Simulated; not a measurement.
# Bi4As4O16, a composed functional: a self-consistent calculation at fixed positions

Program: an electronic-structure code (development build), plane waves with its own PAW datasets. The cell is disordered. It was generated, and needn't be a real material.

## Input

Lengths are in Å, energies in eV and positions fractional. Keys for the starting density, mixing and convergence are left out.

```yaml
crystal:
  lattice:
    - [6.955956, 0.101845, 0.246607]
    - [0.660681, 6.066163, -0.557484]
    - [0.163499, -0.106559, 7.816029]
  atoms:
    - { symbol: Bi, position: [0.253068, 0.666039, 0.825284] }
    - { symbol: Bi, position: [0.867892, 0.44503, 0.753612] }
    - { symbol: Bi, position: [0.498601, 0.28841, 0.345766] }
    - { symbol: Bi, position: [0.917503, 0.798678, 0.132655] }
    - { symbol: As, position: [0.75844, 0.863252, 0.531687] }
    - { symbol: As, position: [0.902374, 0.311907, 0.108945] }
    - { symbol: As, position: [0.37054, 0.017012, 0.616326] }
    - { symbol: As, position: [0.272177, 0.027156, 0.107474] }
    - { symbol: O, position: [0.558122, 0.596113, 0.611368] }
    - { symbol: O, position: [0.600664, 0.767805, 0.869961] }
    - { symbol: O, position: [0.291043, 0.426584, 0.102821] }
    - { symbol: O, position: [0.858826, 0.138411, 0.364784] }
    - { symbol: O, position: [0.325897, 0.672369, 0.468966] }
    - { symbol: O, position: [0.111234, 0.146552, 0.866307] }
    - { symbol: O, position: [0.3681, 0.259018, 0.872858] }
    - { symbol: O, position: [0.026865, 0.027899, 0.639619] }
    - { symbol: O, position: [0.59058, 0.388318, 0.973751] }
    - { symbol: O, position: [0.635951, 0.143956, 0.759432] }
    - { symbol: O, position: [0.45618, 0.671192, 0.096283] }
    - { symbol: O, position: [0.486832, 0.840079, 0.323248] }
    - { symbol: O, position: [0.870295, 2.3e-05, 0.85842] }
    - { symbol: O, position: [0.053633, 0.620177, 0.517329] }
    - { symbol: O, position: [0.150742, 0.932195, 0.402862] }
    - { symbol: O, position: [0.077159, 0.259587, 0.479551] }
kpoints:
  mp_grid: { grid: [3, 3, 3], shift: [0.5, 0.0, 0.0] }
magnetization:
  spin_polarized: false
scf:
  occupations: { method: fermi_dirac, width: 0.0223 }
  lower_state_search: "off"
hamiltonian:
  pseudopotentials: { kind: paw }
  xc:
    exchange: { pbe: { weight: 1.0, kappa: 1.201, mu: 0.1613 } }
    correlation: lyp
basis:
  ecutwfc: 420
```

## Result

- Free energy: -77423.0444 eV per cell, -3225.9602 eV per atom (its zero depends on the PAW datasets)
- Energy extrapolated to zero smearing: -77423.0319 eV per cell
- Valence electrons: 216
- k-points at the start of the run: 14
- Spin: not polarised

Electrons near each atom are the smooth valence density's integral over a sphere (radii in Å: Bi 1.40, As 1.40, O 0.95). The spheres may overlap, only waves up to 11 Å⁻¹ are summed, and the values aren't ionic charges.

| Atom | Electrons |
|---|---|
| Bi 1 | 12.55 |
| Bi 2 | 12.54 |
| Bi 3 | 12.51 |
| Bi 4 | 12.63 |
| As 5 | 13.52 |
| As 6 | 13.62 |
| As 7 | 13.65 |
| As 8 | 13.65 |
| O 9 | 5.41 |
| O 10 | 5.33 |
| O 11 | 5.35 |
| O 12 | 5.41 |
| O 13 | 5.31 |
| O 14 | 5.41 |
| O 15 | 5.33 |
| O 16 | 5.36 |
| O 17 | 5.32 |
| O 18 | 5.34 |
| O 19 | 5.27 |
| O 20 | 5.35 |
| O 21 | 5.32 |
| O 22 | 5.34 |
| O 23 | 5.32 |
| O 24 | 5.28 |

Long-wave Fourier components of the smooth valence density, as its integral over the cell times exp(-iG·r), in electrons:

| h k l | d, Å | Re | Im |
|---|---|---|---|
| 0 0 1 | 7.759 | -0.01 | 9.95 |
| 1 0 0 | 6.895 | 1.06 | -8.18 |
| 0 1 0 | 6.047 | 19.1 | -1.45 |
| 1 0 1 | 5.341 | 2.54 | -4.65 |
| 0 1 -1 | 5.046 | -9.44 | -7.64 |
| 1 0 -1 | 4.986 | 9.44 | -4.02 |
| 1 1 0 | 4.859 | 6.71 | -13.9 |
| 0 1 1 | 4.534 | -20.1 | -14.8 |
| 1 -1 0 | 4.287 | 2.08 | -2.30 |
| 1 1 -1 | 4.193 | 4.03 | -2.77 |
| 1 1 1 | 4.047 | 12.6 | -12.8 |
| 1 -1 1 | 3.961 | -2.02 | -11.1 |
| 0 0 2 | 3.880 | 9.69 | -11.9 |
| 1 -1 -1 | 3.574 | 6.50 | 3.07 |

This state isn't known to be the ground state.
